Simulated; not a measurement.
# P2Ag4N6, PBE: a self-consistent calculation at fixed positions

Program: an electronic-structure code (development build), plane waves with its own PAW datasets. The cell is a known structure type with other elements put in, then strained and with its atoms displaced. It was generated, and needn't be a real material.

## Input

Lengths are in Å, energies in eV and positions fractional. Keys for the starting density, mixing and convergence are left out.

```yaml
crystal:
  lattice:
    - [4.974547, 2.872326, -0.034699]
    - [4.979105, -2.880219, -0.016612]
    - [0.024937, 0.015224, -4.894037]
  atoms:
    - { symbol: P, position: [0.372737, 0.624313, 0.012499] }
    - { symbol: P, position: [0.626402, 0.362523, 0.527343] }
    - { symbol: Ag, position: [0.005115, 0.335409, 0.040201] }
    - { symbol: Ag, position: [0.993567, 0.67035, 0.562213] }
    - { symbol: Ag, position: [0.654869, 0.016765, 0.069787] }
    - { symbol: Ag, position: [0.349063, 0.981989, 0.550792] }
    - { symbol: "N", position: [0.338462, 0.66916, 0.605299] }
    - { symbol: "N", position: [0.665461, 0.32628, 0.117891] }
    - { symbol: "N", position: [0.907171, 0.399685, 0.589272] }
    - { symbol: "N", position: [0.074154, 0.629351, 0.08266] }
    - { symbol: "N", position: [0.616805, 0.071521, 0.592487] }
    - { symbol: "N", position: [0.411899, 0.897406, 0.080244] }
kpoints:
  mp_grid: { grid: [4, 4, 4], shift: [0.0, 0.0, 0.5] }
magnetization:
  spin_polarized: false
scf:
  occupations: { method: fermi_dirac }
  lower_state_search: "off"
hamiltonian:
  pseudopotentials: { kind: paw }
  xc: pbe
basis:
  ecutwfc: 420
```

## Result

- Free energy: -34163.9165 eV per cell, -2846.9930 eV per atom (its zero depends on the PAW datasets)
- Energy extrapolated to zero smearing: -34163.8036 eV per cell
- Valence electrons: 116
- k-points at the start of the run: 32
- Spin: not polarised

Electrons near each atom are the smooth valence density's integral over a sphere (radii in Å: P 1.39, Ag 1.40, N 1.02). The spheres may overlap, only waves up to 11 Å⁻¹ are summed, and the values aren't ionic charges.

| Atom | Electrons |
|---|---|
| P 1 | 6.13 |
| P 2 | 6.11 |
| Ag 3 | 18.48 |
| Ag 4 | 18.64 |
| Ag 5 | 18.90 |
| Ag 6 | 18.79 |
| N 7 | 5.18 |
| N 8 | 5.17 |
| N 9 | 4.98 |
| N 10 | 4.96 |
| N 11 | 5.04 |
| N 12 | 5.04 |

Long-wave Fourier components of the smooth valence density, as its integral over the cell times exp(-iG·r), in electrons:

| h k l | d, Å | Re | Im |
|---|---|---|---|
| 0 1 0 | 4.984 | 8.41 | 1.49 |
| 1 0 0 | 4.977 | 5.37 | 1.47 |
| 1 1 0 | 4.977 | -23.3 | 0.69 |
| 0 0 1 | 4.894 | 0.10 | 0.80 |
| 1 0 1 | 3.508 | 8.69 | 17.4 |
| 1 1 1 | 3.507 | 1.66 | 0.03 |
| 0 1 -1 | 3.492 | 6.84 | -17.6 |
| 0 1 1 | 3.491 | -9.17 | -22.1 |
| 1 1 -1 | 3.472 | -1.93 | 1.04 |
| 1 0 -1 | 3.471 | -6.29 | 12.3 |
| 1 -1 0 | 2.876 | -43.6 | 0.36 |
| 1 2 0 | 2.876 | -27.1 | 0.66 |
| 2 1 0 | 2.872 | -30.5 | 0.51 |
| 0 2 0 | 2.492 | 10.0 | 0.82 |

This state isn't known to be the ground state.
